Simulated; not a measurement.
# KCu4Se4, r2SCAN: a self-consistent calculation at fixed positions

Program: an electronic-structure code (development build), plane waves with its own PAW datasets. The system is an isolated atom, molecule or cluster in a periodic box.

## Input

Lengths are in Å, energies in eV and positions fractional. Keys for the starting density, mixing and convergence are left out.

```yaml
crystal:
  lattice:
    - [16.754263, 0.0, 0.0]
    - [0.0, 16.754263, 0.0]
    - [0.0, 0.0, 16.754263]
  atoms:
    - { symbol: K, position: [0.5, 0.5, 0.5] }
    - { symbol: Cu, position: [0.379404313, 0.569612102, 0.637603806], spin: 1 }
    - { symbol: Se, position: [0.499987942, 0.63924509, 0.637603806] }
    - { symbol: Se, position: [0.379404313, 0.430387898, 0.637603806] }
    - { symbol: Cu, position: [0.499987942, 0.36075491, 0.637603806], spin: 1 }
    - { symbol: Se, position: [0.620571571, 0.430387898, 0.637603806] }
    - { symbol: Cu, position: [0.620571571, 0.569612102, 0.637603806], spin: 1 }
    - { symbol: Se, position: [0.258820684, 0.63924509, 0.637603806] }
    - { symbol: Cu, position: [0.379404313, 0.430387898, 0.362396194], spin: 1 }
kpoints:
  mp_grid: { grid: [1, 1, 1], shift: [0.0, 0.0, 0.0] }
magnetization:
  spin_polarized: true
scf:
  occupations: { method: fermi_dirac }
hamiltonian:
  pseudopotentials: { kind: paw }
  xc: r2scan
total_charge: 1
basis:
  ecutwfc: 500
```

## Result

- Free energy: -49967.6186 eV per cell, -5551.9576 eV per atom (its zero depends on the PAW datasets)
- Energy extrapolated to zero smearing: -49967.4940 eV per cell
- Valence electrons: 148
- k-points at the start of the run: 1
- Spin: collinear
- Total spin moment of the cell: about 3.6 μB

Electrons near each atom are the smooth valence density's integral over a sphere (radii in Å: K 1.40, Cu 1.40, Se 1.40). The spheres may overlap, only waves up to 11 Å⁻¹ are summed, and the values aren't ionic charges. The spin moments are the program's own, from other spheres that don't overlap.

| Atom | Electrons | Spin moment, μB |
|---|---|---|
| K 1 | 7.84 | -0.01 |
| Cu 2 | 18.54 | 0.39 |
| Se 3 | 14.90 | 0.37 |
| Se 4 | 14.90 | 0.36 |
| Cu 5 | 18.26 | 0.26 |
| Se 6 | 14.92 | 0.30 |
| Cu 7 | 18.26 | 0.26 |
| Se 8 | 14.62 | 0.76 |
| Cu 9 | 17.88 | -0.53 |

Long-wave Fourier components of the smooth valence density, as its integral over the cell times exp(-iG·r), in electrons:

| h k l | d, Å | Re | Im |
|---|---|---|---|
| 0 0 1 | 16.754 | -97.8 | 76.5 |
| 0 1 0 | 16.754 | -120 | 4.39 |
| 1 0 0 | 16.754 | -107 | -28.6 |
| 0 1 1 | 11.847 | 64.7 | -61.3 |
| 0 1 -1 | 11.847 | 95.0 | 55.8 |
| 1 0 1 | 11.847 | 74.0 | -35.8 |
| 1 0 -1 | 11.847 | 69.6 | 72.5 |
| 1 1 0 | 11.847 | 94.3 | 26.8 |
| 1 -1 0 | 11.847 | 81.2 | 16.1 |
| 1 1 1 | 9.673 | -57.6 | 37.2 |
| 1 1 -1 | 9.673 | -68.9 | -71.8 |
| 1 -1 1 | 9.673 | -58.3 | 18.3 |
| 1 -1 -1 | 9.673 | -51.6 | -38.9 |
| 0 0 2 | 8.377 | -12.8 | -95.5 |

This state isn't known to be the ground state.
